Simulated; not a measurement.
# Rb8Se12, a composed functional: a self-consistent calculation at fixed positions

Program: an electronic-structure code (development build), plane waves with its own PAW datasets. The cell is disordered. It was generated, and needn't be a real material.

## Input

Lengths are in Å, energies in eV and positions fractional. Keys for the starting density, mixing and convergence are left out.

```yaml
crystal:
  lattice:
    - [8.17078, 0.315767, -0.859588]
    - [0.772698, 11.231473, 0.617459]
    - [-1.009774, 0.493758, 8.394146]
  atoms:
    - { symbol: Rb, position: [0.32027, 0.045284, 0.924413] }
    - { symbol: Rb, position: [0.286491, 0.132891, 0.442785] }
    - { symbol: Rb, position: [0.852833, 0.112505, 0.578965] }
    - { symbol: Rb, position: [0.943872, 0.261945, 0.023177] }
    - { symbol: Se, position: [0.988806, 0.554486, 0.932037] }
    - { symbol: Se, position: [0.638647, 0.564232, 0.33039] }
    - { symbol: Se, position: [0.077316, 0.413089, 0.424677] }
    - { symbol: Se, position: [0.419243, 0.403738, 0.387817] }
    - { symbol: Se, position: [0.783353, 0.623309, 0.630529] }
    - { symbol: Se, position: [0.964244, 0.918448, 0.931931] }
    - { symbol: Se, position: [0.567139, 0.29368, 0.696557] }
    - { symbol: Se, position: [0.935765, 0.645245, 0.288953] }
    - { symbol: Se, position: [0.226235, 0.752129, 0.908305] }
    - { symbol: Se, position: [0.974042, 0.812473, 0.626674] }
    - { symbol: Se, position: [0.642823, 0.141726, 0.181396] }
    - { symbol: Se, position: [0.230446, 0.600457, 0.184469] }
    - { symbol: Rb, position: [0.477677, 0.426882, 0.005327] }
    - { symbol: Rb, position: [0.315632, 0.640958, 0.575977] }
    - { symbol: Rb, position: [0.646774, 0.749868, 0.934285] }
    - { symbol: Rb, position: [0.595008, 0.864438, 0.355097] }
kpoints:
  mp_grid: { grid: [3, 2, 3], shift: [0.5, 0.0, 0.0] }
magnetization:
  spin_polarized: false
scf:
  occupations: { method: fermi_dirac, width: 0.0141 }
  lower_state_search: "off"
hamiltonian:
  pseudopotentials: { kind: paw }
  xc:
    exchange: { pbe: { weight: 1.0, kappa: 1.111, mu: 0.2508 } }
    correlation: pbe
basis:
  ecutwfc: 420
```

## Result

- Free energy: -92193.9625 eV per cell, -4609.6981 eV per atom (its zero depends on the PAW datasets)
- Energy extrapolated to zero smearing: -92193.9572 eV per cell
- Valence electrons: 264
- k-points at the start of the run: 10
- Spin: not polarised

Electrons near each atom are the smooth valence density's integral over a sphere (radii in Å: Rb 1.40, Se 1.40). The spheres may overlap, only waves up to 11 Å⁻¹ are summed, and the values aren't ionic charges.

| Atom | Electrons |
|---|---|
| Rb 1 | 7.46 |
| Rb 2 | 7.46 |
| Rb 3 | 7.47 |
| Rb 4 | 7.45 |
| Se 5 | 14.83 |
| Se 6 | 14.83 |
| Se 7 | 14.77 |
| Se 8 | 14.76 |
| Se 9 | 14.78 |
| Se 10 | 14.79 |
| Se 11 | 14.86 |
| Se 12 | 14.73 |
| Se 13 | 14.84 |
| Se 14 | 14.79 |
| Se 15 | 14.90 |
| Se 16 | 14.83 |
| Rb 17 | 7.47 |
| Rb 18 | 7.47 |
| Rb 19 | 7.47 |
| Rb 20 | 7.47 |

Long-wave Fourier components of the smooth valence density, as the integral over the cell of the density times exp(-iG·r), in electrons:

| h k l | d, Å | Re | Im |
|---|---|---|---|
| 0 1 0 | 11.122 | -50.9 | 32.1 |
| 0 0 1 | 8.192 | -5.31 | -11.6 |
| 1 0 0 | 7.955 | 18.0 | 10.0 |
| 0 1 1 | 7.048 | 9.84 | 40.4 |
| 1 1 0 | 6.900 | 3.81 | 52.0 |
| 1 0 -1 | 6.515 | 18.0 | -31.5 |
| 0 1 -1 | 6.221 | 35.7 | -13.7 |
| 1 -1 0 | 6.113 | -0.97 | -33.7 |
| 1 1 -1 | 5.624 | 16.1 | -16.4 |
| 1 -1 -1 | 5.620 | -63.5 | -7.11 |
| 0 2 0 | 5.561 | -4.30 | -29.3 |
| 1 0 1 | 5.140 | 8.22 | 6.82 |
| 1 1 1 | 4.988 | 24.9 | 21.2 |
| 0 2 1 | 4.907 | -25.8 | -32.4 |

This state isn't known to be the ground state.
